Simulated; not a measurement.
# Au2Ag2Te4, r2SCAN with spin-orbit coupling: a self-consistent calculation at fixed positions

Program: an electronic-structure code (development build), plane waves with its own PAW datasets. The cell is a crystal's, with a point defect. It was generated, and needn't be a real material.

## Input

Lengths are in Å, energies in eV and positions fractional. Keys for the starting density, mixing and convergence are left out.

```yaml
crystal:
  lattice:
    - [5.069508, -0.04986, 0.025835]
    - [-0.043, 4.321773, -0.016372]
    - [0.042633, -0.027604, 7.316019]
  atoms:
    - { symbol: Au, position: [0.993785, 0.974413, 0.005764] }
    - { symbol: Ag, position: [0.003137, 0.005135, 0.526343] }
    - { symbol: Ag, position: [0.492636, 0.467999, 0.010476] }
    - { symbol: Au, position: [0.477207, 0.518534, 0.478505] }
    - { symbol: Te, position: [0.632714, 0.024608, 0.257795] }
    - { symbol: Te, position: [0.35555, 0.036593, 0.744751] }
    - { symbol: Te, position: [0.101786, 0.418611, 0.292] }
    - { symbol: Te, position: [0.903718, 0.520601, 0.729934] }
kpoints:
  mp_grid: { grid: [4, 4, 3], shift: [0.5, 0.5, 0.0] }
magnetization:
  noncollinear: true
  spin_orbit: true
scf:
  occupations: { method: fermi_dirac }
hamiltonian:
  pseudopotentials: { kind: paw_fr }
  xc: r2scan
basis:
  ecutwfc: 500
```

## Result

- Free energy: -69397.4563 eV per cell, -8674.6820 eV per atom (its zero depends on the PAW datasets)
- Energy extrapolated to zero smearing: -69397.3902 eV per cell
- Valence electrons: 140
- k-points at the start of the run: 24
- Spin: spinor wavefunctions, with every site's spin moment under 0.01 μB

Electrons near each atom are the smooth valence density's integral over a sphere (radii in Å: Au 1.40, Ag 1.40, Te 1.40). The spheres may overlap, only waves up to 11 Å⁻¹ are summed, and the values aren't ionic charges.

| Atom | Electrons |
|---|---|
| Au 1 | 18.00 |
| Ag 2 | 18.57 |
| Ag 3 | 18.11 |
| Au 4 | 18.18 |
| Te 5 | 14.31 |
| Te 6 | 14.34 |
| Te 7 | 14.45 |
| Te 8 | 14.25 |

Long-wave Fourier components of the smooth valence density, as the integral over the cell of the density times exp(-iG·r), in electrons:

| h k l | d, Å | Re | Im |
|---|---|---|---|
| 0 0 1 | 7.316 | -6.33 | -0.83 |
| 1 0 0 | 5.069 | 4.51 | -3.71 |
| 0 1 0 | 4.321 | 1.33 | -8.39 |
| 1 0 1 | 4.188 | 0.11 | 9.18 |
| 1 0 -1 | 4.145 | -8.43 | -2.91 |
| 0 1 -1 | 3.733 | 7.46 | -3.34 |
| 0 1 1 | 3.708 | -3.78 | 2.53 |
| 0 0 2 | 3.658 | 12.6 | -0.75 |
| 1 -1 0 | 3.321 | 27.9 | -0.59 |
| 1 1 0 | 3.257 | 18.9 | 4.19 |
| 1 -1 1 | 3.038 | 32.2 | -8.64 |
| 1 -1 -1 | 3.009 | -26.3 | -7.46 |
| 1 0 2 | 2.981 | 1.22 | -6.62 |
| 1 1 1 | 2.977 | 23.0 | 3.62 |

This state isn't known to be the ground state.
